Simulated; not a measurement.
# Hg2U, r2SCAN0: a self-consistent calculation at fixed positions

Program: an electronic-structure code (development build), plane waves with its own PAW datasets. The cell matches entry 1523638 of the Crystallography Open Database, at 1.030 times its volume per atom.

## Input

Lengths are in Å, energies in eV and positions fractional. Keys for the starting density, mixing and convergence are left out.

```yaml
crystal:
  lattice:
    - [2.51289, 4.352451, 0.0]
    - [-2.51289, 4.352451, 0.0]
    - [0.0, 0.0, 3.250193]
  atoms:
    - { symbol: Hg, position: [0.3333, 0.3334, 0.5] }
    - { symbol: Hg, position: [0.6666, 0.6667, 0.5] }
    - { symbol: U, position: [0.0, 0.0, 0.0] }
kpoints:
  mp_grid: { grid: [3, 3, 3], shift: [0, 0, 0] }
magnetization:
  spin_polarized: false
scf:
  occupations: { method: gaussian, width: 0.2026 }
hamiltonian:
  pseudopotentials: { kind: paw }
  xc: r2scan0
basis:
  ecutwfc: 500
```

## Result

The hybrid ran on the mesh above. Its free energy and density were then corrected to a 4×4×6 mesh, by adding the change that an r2SCAN run showed between the two meshes.

- Free energy: -41742.5043 eV per cell, -13914.1681 eV per atom (its zero depends on the PAW datasets)
- Valence electrons: 54
- Spin: not polarised

Electrons near each atom are the smooth valence density's integral over a sphere (radii in Å: Hg 1.40, U 1.40). The spheres may overlap, only waves up to 11 Å⁻¹ are summed, and the values aren't ionic charges.

| Atom | Electrons |
|---|---|
| Hg 1 | 18.72 |
| Hg 2 | 18.72 |
| U 3 | 10.75 |

Long-wave Fourier components of the smooth valence density, as the integral over the cell of the density times exp(-iG·r), in electrons:

| h k l | d, Å | Re | Im |
|---|---|---|---|
| 0 1 0 | 4.353 | -7.22 | 0.01 |
| 1 0 0 | 4.353 | -7.22 | -0.01 |
| 1 1 0 | 4.353 | -7.18 | 0.00 |
| 0 0 1 | 3.250 | -20.7 | 0.00 |
| 0 1 1 | 2.604 | 14.9 | 0.00 |
| 0 1 -1 | 2.604 | 14.9 | 0.00 |
| 1 0 1 | 2.604 | 14.9 | 0.00 |
| 1 0 -1 | 2.604 | 14.9 | 0.00 |
| 1 1 1 | 2.604 | 14.9 | 0.00 |
| 1 1 -1 | 2.604 | 15.0 | 0.00 |
| 1 -1 0 | 2.513 | 24.9 | 0.01 |
| 1 2 0 | 2.513 | 24.9 | -0.01 |
| 2 1 0 | 2.513 | 24.9 | 0.01 |
| 0 2 0 | 2.176 | -6.02 | 0.01 |

A later search on this cell and these settings reached a lower state, so the state above isn't the ground state.
